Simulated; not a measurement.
# Hf2As4, PBE: a self-consistent calculation at fixed positions

Program: an electronic-structure code (development build), plane waves with its own PAW datasets. The cell is a known structure type with other elements put in, then strained and with its atoms displaced. It was generated, and needn't be a real material.

## Input

Lengths are in Å, energies in eV and positions fractional. Keys for the starting density, mixing and convergence are left out.

```yaml
crystal:
  lattice:
    - [3.987057, 0.016677, -0.021455]
    - [1.960738, -7.979353, 0.075558]
    - [0.021254, 0.043474, -4.058971]
  atoms:
    - { symbol: Hf, position: [0.102186, 0.784491, 0.701834] }
    - { symbol: Hf, position: [0.913668, 0.201528, 0.234109] }
    - { symbol: As, position: [0.770171, 0.503229, 0.710412] }
    - { symbol: As, position: [0.265596, 0.504233, 0.22182] }
    - { symbol: As, position: [0.4393, 0.115655, 0.74538] }
    - { symbol: As, position: [0.493926, 0.888977, 0.255947] }
kpoints:
  mp_grid: { grid: [5, 3, 5], shift: [0.0, 0.0, 0.0] }
magnetization:
  spin_polarized: false
scf:
  occupations: { method: fermi_dirac }
  lower_state_search: "off"
hamiltonian:
  pseudopotentials: { kind: paw }
  xc: pbe
basis:
  ecutwfc: 420
```

## Result

- Free energy: -50869.1266 eV per cell, -8478.1878 eV per atom (its zero depends on the PAW datasets)
- Energy extrapolated to zero smearing: -50869.0732 eV per cell
- Valence electrons: 112
- k-points at the start of the run: 38
- Spin: not polarised

Electrons near each atom are the smooth valence density's integral over a sphere (radii in Å: Hf 1.40, As 1.40). The spheres may overlap, only waves up to 11 Å⁻¹ are summed, and the values aren't ionic charges.

| Atom | Electrons |
|---|---|
| Hf 1 | 23.76 |
| Hf 2 | 23.69 |
| As 3 | 13.91 |
| As 4 | 13.91 |
| As 5 | 14.07 |
| As 6 | 14.11 |

Long-wave Fourier components of the smooth valence density, as its integral over the cell times exp(-iG·r), in electrons:

| h k l | d, Å | Re | Im |
|---|---|---|---|
| 0 1 0 | 7.986 | 5.64 | 0.90 |
| 0 0 1 | 4.058 | -5.68 | -1.01 |
| 0 2 0 | 3.993 | -8.13 | -4.28 |
| 1 0 0 | 3.876 | 10.9 | -6.51 |
| 1 1 0 | 3.861 | 10.2 | -4.03 |
| 0 1 -1 | 3.650 | 21.2 | -5.70 |
| 0 1 1 | 3.587 | -21.9 | -9.35 |
| 1 -1 0 | 3.204 | -25.0 | -1.85 |
| 1 2 0 | 3.179 | -22.0 | -1.80 |
| 0 2 -1 | 2.877 | -0.47 | -1.62 |
| 1 0 1 | 2.825 | 0.10 | 1.28 |
| 0 2 1 | 2.816 | 5.31 | -4.67 |
| 1 1 1 | 2.804 | -13.8 | -4.95 |
| 1 1 -1 | 2.790 | 10.8 | 4.65 |

This state isn't known to be the ground state.
